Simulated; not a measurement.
# MgPr, r2SCAN: a self-consistent calculation at fixed positions

Program: an electronic-structure code (development build), plane waves with its own PAW datasets. The cell is a known structure type with other elements put in, then strained and with its atoms displaced. It was generated, and needn't be a real material.

## Input

Lengths are in Å, energies in eV and positions fractional. Keys for the starting density, mixing and convergence are left out.

```yaml
crystal:
  lattice:
    - [3.876996, 0.046371, -0.044488]
    - [0.046371, 3.906774, -0.097319]
    - [-0.044488, -0.097319, 3.784193]
  atoms:
    - { symbol: Mg, position: [0.040155, 0.971093, 0.023896] }
    - { symbol: Pr, position: [0.57184, 0.529424, 0.515415] }
kpoints:
  mp_grid: { grid: [5, 5, 5], shift: [0.0, 0.5, 0.0] }
magnetization:
  spin_polarized: false
scf:
  occupations: { method: methfessel_paxton, width: 0.0372 }
hamiltonian:
  pseudopotentials: { kind: paw }
  xc: r2scan
basis:
  ecutwfc: 500
```

## Result

- Free energy: -8873.4686 eV per cell, -4436.7343 eV per atom (its zero depends on the PAW datasets)
- Energy extrapolated to zero smearing: -8873.4682 eV per cell
- Valence electrons: 23
- k-points at the start of the run: 63
- Spin: not polarised

Electrons near each atom are the smooth valence density's integral over a sphere (radii in Å: Mg 1.40, Pr 1.40). The spheres may overlap, only waves up to 11 Å⁻¹ are summed, and the values aren't ionic charges.

| Atom | Electrons |
|---|---|
| Mg 1 | 8.97 |
| Pr 2 | 10.40 |

Long-wave Fourier components of the smooth valence density, as its integral over the cell times exp(-iG·r), in electrons:

| h k l | d, Å | Re | Im |
|---|---|---|---|
| 0 1 0 | 3.902 | 0.39 | 2.85 |
| 1 0 0 | 3.875 | 0.93 | 1.31 |
| 0 0 1 | 3.780 | 0.49 | -0.47 |
| 0 1 -1 | 2.786 | 11.4 | 1.79 |
| 1 1 0 | 2.782 | 10.8 | -3.41 |
| 1 0 -1 | 2.737 | 11.2 | -2.37 |
| 1 -1 0 | 2.719 | 10.7 | -4.08 |
| 1 0 1 | 2.676 | 10.1 | -5.04 |
| 0 1 1 | 2.649 | 11.0 | -1.06 |
| 1 1 -1 | 2.298 | 3.05 | 2.32 |
| 1 -1 1 | 2.228 | 1.94 | -2.15 |
| 1 -1 -1 | 2.187 | 2.61 | -1.14 |
| 1 1 1 | 2.187 | 3.47 | 0.82 |
| 0 2 0 | 1.951 | 7.44 | 1.16 |

This state isn't known to be the ground state.
